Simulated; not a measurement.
# Ni4As4S4, a composed functional: a self-consistent calculation at fixed positions

Program: an electronic-structure code (development build), plane waves with its own PAW datasets. The cell is strained, with displaced atoms. It was generated, and needn't be a real material.

## Input

Lengths are in Å, energies in eV and positions fractional. Keys for the starting density, mixing and convergence are left out.

```yaml
crystal:
  lattice:
    - [5.816969, 0.005051, 0.004083]
    - [0.005051, 5.838779, 0.005417]
    - [0.004083, 0.005417, 5.82375]
  atoms:
    - { symbol: Ni, position: [0.977366, 0.980237, 0.001105] }
    - { symbol: Ni, position: [0.515549, 0.97291, 0.527733] }
    - { symbol: Ni, position: [0.470607, 0.450342, 0.023338] }
    - { symbol: Ni, position: [0.980324, 0.516379, 0.510044] }
    - { symbol: As, position: [0.622937, 0.620496, 0.660136] }
    - { symbol: As, position: [0.844256, 0.391643, 0.116979] }
    - { symbol: As, position: [0.143718, 0.905907, 0.381895] }
    - { symbol: As, position: [0.396661, 0.135035, 0.946692] }
    - { symbol: S, position: [0.40223, 0.370627, 0.404037] }
    - { symbol: S, position: [0.120896, 0.646179, 0.885827] }
    - { symbol: S, position: [0.899487, 0.091188, 0.559425] }
    - { symbol: S, position: [0.662143, 0.850908, 0.111698] }
kpoints:
  mp_grid: { grid: [3, 3, 3], shift: [0.5, 0.0, 0.5] }
magnetization:
  spin_polarized: false
scf:
  occupations: { method: fermi_dirac, width: 0.0464 }
  lower_state_search: "off"
hamiltonian:
  pseudopotentials: { kind: paw }
  xc: { exchange: { rpbe: 0.15, slater: 0.85 }, correlation: pbe }
basis:
  ecutwfc: 420
```

## Result

- Free energy: -45500.1489 eV per cell, -3791.6791 eV per atom (its zero depends on the PAW datasets)
- Energy extrapolated to zero smearing: -45500.1235 eV per cell
- Valence electrons: 156
- k-points at the start of the run: 14
- Spin: not polarised

Electrons near each atom are the smooth valence density's integral over a sphere (radii in Å: Ni 1.38, As 1.40, S 1.32). The spheres may overlap, only waves up to 11 Å⁻¹ are summed, and the values aren't ionic charges.

| Atom | Electrons |
|---|---|
| Ni 1 | 17.96 |
| Ni 2 | 17.73 |
| Ni 3 | 18.39 |
| Ni 4 | 17.56 |
| As 5 | 14.04 |
| As 6 | 13.92 |
| As 7 | 14.31 |
| As 8 | 14.39 |
| S 9 | 5.21 |
| S 10 | 5.24 |
| S 11 | 5.45 |
| S 12 | 5.34 |

Long-wave Fourier components of the smooth valence density, as the integral over the cell of the density times exp(-iG·r), in electrons:

| h k l | d, Å | Re | Im |
|---|---|---|---|
| 0 1 0 | 5.839 | 1.03 | 1.29 |
| 0 0 1 | 5.824 | 4.38 | -1.80 |
| 1 0 0 | 5.817 | -3.43 | 5.61 |
| 0 1 1 | 4.127 | -8.26 | -23.0 |
| 1 1 0 | 4.125 | -0.20 | -6.85 |
| 0 1 -1 | 4.120 | 4.71 | -19.4 |
| 1 0 1 | 4.119 | -7.78 | -14.1 |
| 1 -1 0 | 4.117 | 4.11 | -22.5 |
| 1 0 -1 | 4.113 | -1.17 | 12.4 |
| 1 1 1 | 3.369 | 32.4 | 1.07 |
| 1 -1 -1 | 3.362 | 41.9 | -12.5 |
| 1 1 -1 | 3.362 | 32.3 | 26.8 |
| 1 -1 1 | 3.361 | 30.6 | -1.26 |
| 0 2 0 | 2.919 | 54.0 | 12.4 |

This state isn't known to be the ground state. Spin polarisation was switched off, and a magnetic state may lie much lower.
